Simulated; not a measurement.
# Sc2O2Br2, r2SCAN: a self-consistent calculation at fixed positions

Program: an electronic-structure code (development build), plane waves with its own PAW datasets. The cell is a known structure type with other elements put in, at an estimated volume. It was generated, and needn't be a real material.

## Input

Lengths are in Å, energies in eV and positions fractional. Keys for the starting density, mixing and convergence are left out.

```yaml
crystal:
  lattice:
    - [3.87906, 0.0, 0.0]
    - [0.0, 3.87906, 0.0]
    - [0.0, 0.0, 7.121672]
  atoms:
    - { symbol: Sc, position: [0.25, 0.25, 0.15763] }
    - { symbol: Sc, position: [0.75, 0.75, 0.84237] }
    - { symbol: O, position: [0.75, 0.25, 0.0] }
    - { symbol: O, position: [0.25, 0.75, 0.0] }
    - { symbol: Br, position: [0.25, 0.25, 0.64087] }
    - { symbol: Br, position: [0.75, 0.75, 0.35913] }
kpoints:
  mp_grid: { grid: [5, 5, 3], shift: [0.5, 0.5, 0.0] }
magnetization:
  spin_polarized: false
scf:
  occupations: { method: fermi_dirac, width: 0.045 }
  lower_state_search: "off"
hamiltonian:
  pseudopotentials: { kind: paw }
  xc: r2scan
basis:
  ecutwfc: 500
```

## Result

- Free energy: -11015.5147 eV per cell, -1835.9191 eV per atom (its zero depends on the PAW datasets)
- Energy extrapolated to zero smearing: -11015.5147 eV per cell
- Valence electrons: 48
- k-points at the start of the run: 12
- Spin: not polarised

Electrons near each atom are the smooth valence density's integral over a sphere (radii in Å: Sc 1.40, O 0.95, Br 1.40). The spheres may overlap, only waves up to 11 Å⁻¹ are summed, and the values aren't ionic charges.

| Atom | Electrons |
|---|---|
| Sc 1 | 9.33 |
| Sc 2 | 9.33 |
| O 3 | 5.68 |
| O 4 | 5.68 |
| Br 5 | 6.14 |
| Br 6 | 6.14 |

Long-wave Fourier components of the smooth valence density, as the integral over the cell of the density times exp(-iG·r), in electrons:

| h k l | d, Å | Re | Im |
|---|---|---|---|
| 0 0 1 | 7.122 | 14.5 | 0.00 |
| 0 0 2 | 3.561 | 3.05 | 0.00 |
| 0 1 1 | 3.406 | -5.79 | 0.00 |
| 0 1 -1 | 3.406 | 5.79 | 0.00 |
| 1 0 1 | 3.406 | -5.79 | 0.00 |
| 1 0 -1 | 3.406 | 5.79 | 0.00 |
| 1 1 0 | 2.743 | -7.64 | 0.00 |
| 1 -1 0 | 2.743 | 7.64 | 0.00 |
| 0 1 2 | 2.623 | -14.4 | 0.00 |
| 0 1 -2 | 2.623 | 14.4 | 0.00 |
| 1 0 2 | 2.623 | -14.4 | 0.00 |
| 1 0 -2 | 2.623 | 14.4 | 0.00 |
| 1 1 1 | 2.560 | 4.71 | 0.00 |
| 1 1 -1 | 2.560 | 4.71 | 0.00 |

This state isn't known to be the ground state.
